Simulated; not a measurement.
# O8Li2Fe2As2, a composed functional: a self-consistent calculation at fixed positions

Program: an electronic-structure code (development build), plane waves with its own PAW datasets. The cell is a known structure type with other elements put in, at an estimated volume. It was generated, and needn't be a real material.

## Input

Lengths are in Å, energies in eV and positions fractional. Keys for the starting density, mixing and convergence are left out.

```yaml
crystal:
  lattice:
    - [2.78437881, 4.16245212, 0.0]
    - [2.78437881, -4.16245212, 0.0]
    - [0.0, 0.0, -6.20932146]
  atoms:
    - { symbol: O, position: [0.695, 0.761, 0.75] }
    - { symbol: O, position: [0.305, 0.239, 0.25] }
    - { symbol: O, position: [0.761, 0.695, 0.25] }
    - { symbol: O, position: [0.239, 0.305, 0.75] }
    - { symbol: Li, position: [0.676, 0.324, 0.75] }
    - { symbol: Li, position: [0.324, 0.676, 0.25] }
    - { symbol: Fe, position: [0.0, 0.0, 0.0] }
    - { symbol: Fe, position: [0.0, 0.0, 0.5] }
    - { symbol: As, position: [0.3504, 0.6496, 0.75] }
    - { symbol: As, position: [0.6496, 0.3504, 0.25] }
    - { symbol: O, position: [0.247, 0.753, 0.957] }
    - { symbol: O, position: [0.753, 0.247, 0.457] }
    - { symbol: O, position: [0.753, 0.247, 0.043] }
    - { symbol: O, position: [0.247, 0.753, 0.543] }
kpoints:
  mp_grid: { grid: [4, 4, 3], shift: [0.0, 0.0, 0.5] }
magnetization:
  spin_polarized: false
scf:
  occupations: { method: fermi_dirac }
  lower_state_search: "off"
hamiltonian:
  pseudopotentials: { kind: paw }
  xc:
    exchange: { pbe: { weight: 1.0, kappa: 0.93, mu: 0.2488 } }
    correlation: { pbe: { weight: 1.0, beta: 0.063 } }
basis:
  ecutwfc: 420
```

## Result

- Free energy: -23700.2898 eV per cell, -1692.8778 eV per atom (its zero depends on the PAW datasets)
- Energy extrapolated to zero smearing: -23700.2233 eV per cell
- Valence electrons: 116
- k-points at the start of the run: 14
- Spin: not polarised

Electrons near each atom are the smooth valence density's integral over a sphere (radii in Å: O 0.95, Li 1.40, Fe 1.40, As 1.40). The spheres may overlap, only waves up to 11 Å⁻¹ are summed, and the values aren't ionic charges.

| Atom | Electrons |
|---|---|
| O 1 | 5.92 |
| O 2 | 5.92 |
| O 3 | 5.92 |
| O 4 | 5.92 |
| Li 5 | 3.37 |
| Li 6 | 3.37 |
| Fe 7 | 15.46 |
| Fe 8 | 15.46 |
| As 9 | 18.89 |
| As 10 | 18.89 |
| O 11 | 6.01 |
| O 12 | 6.01 |
| O 13 | 6.01 |
| O 14 | 6.01 |

Long-wave Fourier components of the smooth valence density, as its integral over the cell times exp(-iG·r), in electrons:

| h k l | d, Å | Re | Im |
|---|---|---|---|
| 0 1 0 | 4.629 | 8.36 | 0.00 |
| 1 0 0 | 4.629 | 8.36 | 0.00 |
| 1 -1 0 | 4.162 | 14.6 | 0.00 |
| 0 1 1 | 3.711 | -20.0 | 0.00 |
| 0 1 -1 | 3.711 | 20.0 | 0.00 |
| 1 0 1 | 3.711 | 20.0 | 0.00 |
| 1 0 -1 | 3.711 | -20.0 | 0.00 |
| 1 -1 1 | 3.458 | -24.6 | 0.00 |
| 1 -1 -1 | 3.458 | 24.6 | 0.00 |
| 0 0 2 | 3.105 | -2.95 | 0.00 |
| 1 1 0 | 2.784 | 44.7 | 0.00 |
| 0 1 2 | 2.578 | 35.3 | 0.00 |
| 0 1 -2 | 2.578 | 35.3 | 0.00 |
| 1 0 2 | 2.578 | 35.3 | 0.00 |

This state isn't known to be the ground state.
